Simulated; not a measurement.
# Ni4W, a composed functional: a self-consistent calculation at fixed positions

Program: an electronic-structure code (development build), plane waves with its own PAW datasets. The cell is disordered. It was generated, and needn't be a real material.

## Input

Lengths are in Å, energies in eV and positions fractional. Keys for the starting density, mixing and convergence are left out.

```yaml
crystal:
  lattice:
    - [3.871267, -0.031569, 1.295951]
    - [-1.024805, 3.64158, -0.075329]
    - [-3.039273, -0.666819, 3.226644]
  atoms:
    - { symbol: Ni, position: [0.280863, 0.956055, 0.612297] }
    - { symbol: Ni, position: [0.605663, 0.86466, 0.338013] }
    - { symbol: Ni, position: [0.466812, 0.500576, 0.894976] }
    - { symbol: Ni, position: [0.858789, 0.431648, 0.59222] }
    - { symbol: W, position: [0.022338, 0.019802, 0.022431] }
kpoints:
  mp_grid: { grid: [5, 5, 5], shift: [0.5, 0.5, 0.0] }
magnetization:
  spin_polarized: false
scf:
  occupations: { method: fermi_dirac }
  lower_state_search: "off"
hamiltonian:
  pseudopotentials: { kind: paw }
  xc: { exchange: r2scan, correlation: pbesol }
basis:
  ecutwfc: 500
```

## Result

- Free energy: -33805.8434 eV per cell, -6761.1687 eV per atom (its zero depends on the PAW datasets)
- Energy extrapolated to zero smearing: -33805.7693 eV per cell
- Valence electrons: 86
- k-points at the start of the run: 63
- Spin: not polarised

Electrons near each atom are the smooth valence density's integral over a sphere (radii in Å: Ni 1.38, W 1.40). The spheres may overlap, only waves up to 11 Å⁻¹ are summed, and the values aren't ionic charges.

| Atom | Electrons |
|---|---|
| Ni 1 | 18.44 |
| Ni 2 | 18.36 |
| Ni 3 | 18.36 |
| Ni 4 | 18.27 |
| W 5 | 12.52 |

Long-wave Fourier components of the smooth valence density, as the integral over the cell of the density times exp(-iG·r), in electrons:

| h k l | d, Å | Re | Im |
|---|---|---|---|
| 0 0 1 | 4.062 | -10.9 | 13.4 |
| 0 1 0 | 3.625 | 4.50 | 7.97 |
| 1 0 0 | 3.563 | -10.9 | 1.77 |
| 1 0 -1 | 3.513 | -14.9 | -9.97 |
| 1 -1 0 | 3.006 | 1.43 | -1.82 |
| 0 1 -1 | 2.846 | -17.1 | 10.8 |
| 1 -1 -1 | 2.815 | 11.4 | 11.8 |
| 0 1 1 | 2.582 | 0.56 | -17.9 |
| 1 1 -1 | 2.306 | 11.3 | 4.92 |
| 1 0 1 | 2.249 | 5.99 | -2.35 |
| 1 1 0 | 2.241 | 2.65 | -23.5 |
| 1 0 -2 | 2.211 | 15.2 | 21.7 |
| 1 -1 1 | 2.150 | 42.5 | 5.43 |
| 0 0 2 | 2.031 | 7.59 | -1.49 |

This state isn't known to be the ground state. Spin polarisation was switched off, and a magnetic state may lie much lower.
